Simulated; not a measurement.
# YPbPd2, r2SCAN: a self-consistent calculation at fixed positions

Program: an electronic-structure code (development build), plane waves with its own PAW datasets. The cell is a known structure type with other elements put in, at an estimated volume. It was generated, and needn't be a real material.

## Input

Lengths are in Å, energies in eV and positions fractional. Keys for the starting density, mixing and convergence are left out.

```yaml
crystal:
  lattice:
    - [0.0, 3.48972689, 3.48972689]
    - [3.48972689, 0.0, 3.48972689]
    - [3.48972689, 3.48972689, 0.0]
  atoms:
    - { symbol: "Y", position: [0.0, 0.0, 0.0] }
    - { symbol: Pb, position: [0.5, 0.5, 0.5] }
    - { symbol: Pd, position: [0.25, 0.25, 0.25] }
    - { symbol: Pd, position: [0.75, 0.75, 0.75] }
kpoints:
  mp_grid: { grid: [5, 5, 5], shift: [0.0, 0.0, 0.0] }
magnetization:
  spin_polarized: false
scf:
  occupations: { method: fermi_dirac }
  lower_state_search: "off"
hamiltonian:
  pseudopotentials: { kind: paw }
  xc: r2scan
basis:
  ecutwfc: 500
```

## Result

- Free energy: -29755.0105 eV per cell, -7438.7526 eV per atom (its zero depends on the PAW datasets)
- Energy extrapolated to zero smearing: -29754.9850 eV per cell
- Valence electrons: 61
- k-points at the start of the run: 10
- Spin: not polarised

Electrons near each atom are the smooth valence density's integral over a sphere (radii in Å: Y 1.40, Pb 1.40, Pd 1.40). The spheres may overlap, only waves up to 11 Å⁻¹ are summed, and the values aren't ionic charges.

| Atom | Electrons |
|---|---|
| Y 1 | 8.80 |
| Pb 2 | 12.09 |
| Pd 3 | 17.26 |
| Pd 4 | 17.26 |

Long-wave Fourier components of the smooth valence density, as its integral over the cell times exp(-iG·r), in electrons:

| h k l | d, Å | Re | Im |
|---|---|---|---|
| 0 0 1 | 4.030 | -2.75 | 0.00 |
| 0 1 0 | 4.030 | -2.75 | 0.00 |
| 1 0 0 | 4.030 | -2.75 | 0.00 |
| 1 1 1 | 4.030 | -2.75 | 0.00 |
| 0 1 1 | 3.490 | -11.3 | 0.00 |
| 1 0 1 | 3.490 | -11.3 | 0.00 |
| 1 1 0 | 3.490 | -11.3 | 0.00 |
| 0 1 -1 | 2.468 | 29.4 | 0.00 |
| 1 0 -1 | 2.468 | 29.4 | 0.00 |
| 1 1 2 | 2.468 | 29.4 | 0.00 |
| 1 2 1 | 2.468 | 29.4 | 0.00 |
| 1 -1 0 | 2.468 | 29.4 | 0.00 |
| 2 1 1 | 2.468 | 29.4 | 0.00 |
| 0 1 2 | 2.104 | -1.52 | 0.00 |

This state isn't known to be the ground state.
